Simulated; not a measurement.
# K4H4O4, a composed functional: a self-consistent calculation at fixed positions

Program: an electronic-structure code (development build), plane waves with its own PAW datasets. The cell is a known structure type with other elements put in, at an estimated volume, with no exact symmetry. It was generated, and needn't be a real material.

## Input

Lengths are in Å, energies in eV and positions fractional. Keys for the starting density, mixing and convergence are left out.

```yaml
crystal:
  lattice:
    - [6.14460102, -0.01239005, 0.04937977]
    - [-0.00827415, 4.14439202, 0.00972575]
    - [-2.73601956, 0.02349987, 7.10818354]
  atoms:
    - { symbol: K, position: [0.77753, 0.236238, 0.052969] }
    - { symbol: K, position: [0.743791, 0.745223, 0.451594] }
    - { symbol: K, position: [0.222587, 0.739934, 0.932101] }
    - { symbol: K, position: [0.269416, 0.235228, 0.562877] }
    - { symbol: H, position: [0.308305, 0.14373, 0.240106] }
    - { symbol: H, position: [0.197983, 0.635177, 0.261477] }
    - { symbol: H, position: [0.698952, 0.837701, 0.759969] }
    - { symbol: H, position: [0.818931, 0.360789, 0.737411] }
    - { symbol: O, position: [0.453998, 0.256254, 0.209633] }
    - { symbol: O, position: [0.041101, 0.767136, 0.274006] }
    - { symbol: O, position: [0.540294, 0.736543, 0.791598] }
    - { symbol: O, position: [0.941881, 0.254568, 0.707902] }
kpoints:
  mp_grid: { grid: [3, 4, 3], shift: [0.5, 0.5, 0.0] }
magnetization:
  spin_polarized: false
scf:
  occupations: { method: fermi_dirac }
  lower_state_search: "off"
hamiltonian:
  pseudopotentials: { kind: paw }
  xc: { exchange: { rpbe: 0.71, slater: 0.29 }, correlation: pbesol }
basis:
  ecutwfc: 420
```

## Result

- Free energy: -8428.6035 eV per cell, -702.3836 eV per atom (its zero depends on the PAW datasets)
- Energy extrapolated to zero smearing: -8428.6035 eV per cell
- Valence electrons: 64
- k-points at the start of the run: 18
- Spin: not polarised

Electrons near each atom are the smooth valence density's integral over a sphere (radii in Å: K 1.40, H 0.66, O 0.95). The spheres may overlap, only waves up to 11 Å⁻¹ are summed, and the values aren't ionic charges.

| Atom | Electrons |
|---|---|
| K 1 | 7.86 |
| K 2 | 7.86 |
| K 3 | 7.87 |
| K 4 | 7.86 |
| H 5 | 0.79 |
| H 6 | 0.73 |
| H 7 | 0.72 |
| H 8 | 1.07 |
| O 9 | 5.64 |
| O 10 | 5.61 |
| O 11 | 5.61 |
| O 12 | 5.78 |

Long-wave Fourier components of the smooth valence density, as its integral over the cell times exp(-iG·r), in electrons:

| h k l | d, Å | Re | Im |
|---|---|---|---|
| 0 0 1 | 7.130 | 0.41 | 1.17 |
| 1 0 0 | 5.752 | 1.23 | 0.42 |
| 1 0 -1 | 5.526 | -2.67 | 0.00 |
| 0 1 0 | 4.144 | 0.21 | 0.00 |
| 1 0 1 | 3.862 | -1.41 | -0.69 |
| 1 0 -2 | 3.661 | 0.03 | 1.87 |
| 0 1 1 | 3.591 | -0.53 | -0.78 |
| 0 1 -1 | 3.575 | 0.02 | 1.20 |
| 0 0 2 | 3.565 | -3.02 | -1.02 |
| 1 -1 0 | 3.366 | 0.19 | -0.62 |
| 1 1 0 | 3.359 | 0.56 | 0.38 |
| 1 -1 -1 | 3.325 | -1.25 | 2.50 |
| 1 1 -1 | 3.307 | 1.04 | 1.29 |
| 2 0 -1 | 3.068 | 1.04 | 0.11 |

This state isn't known to be the ground state.
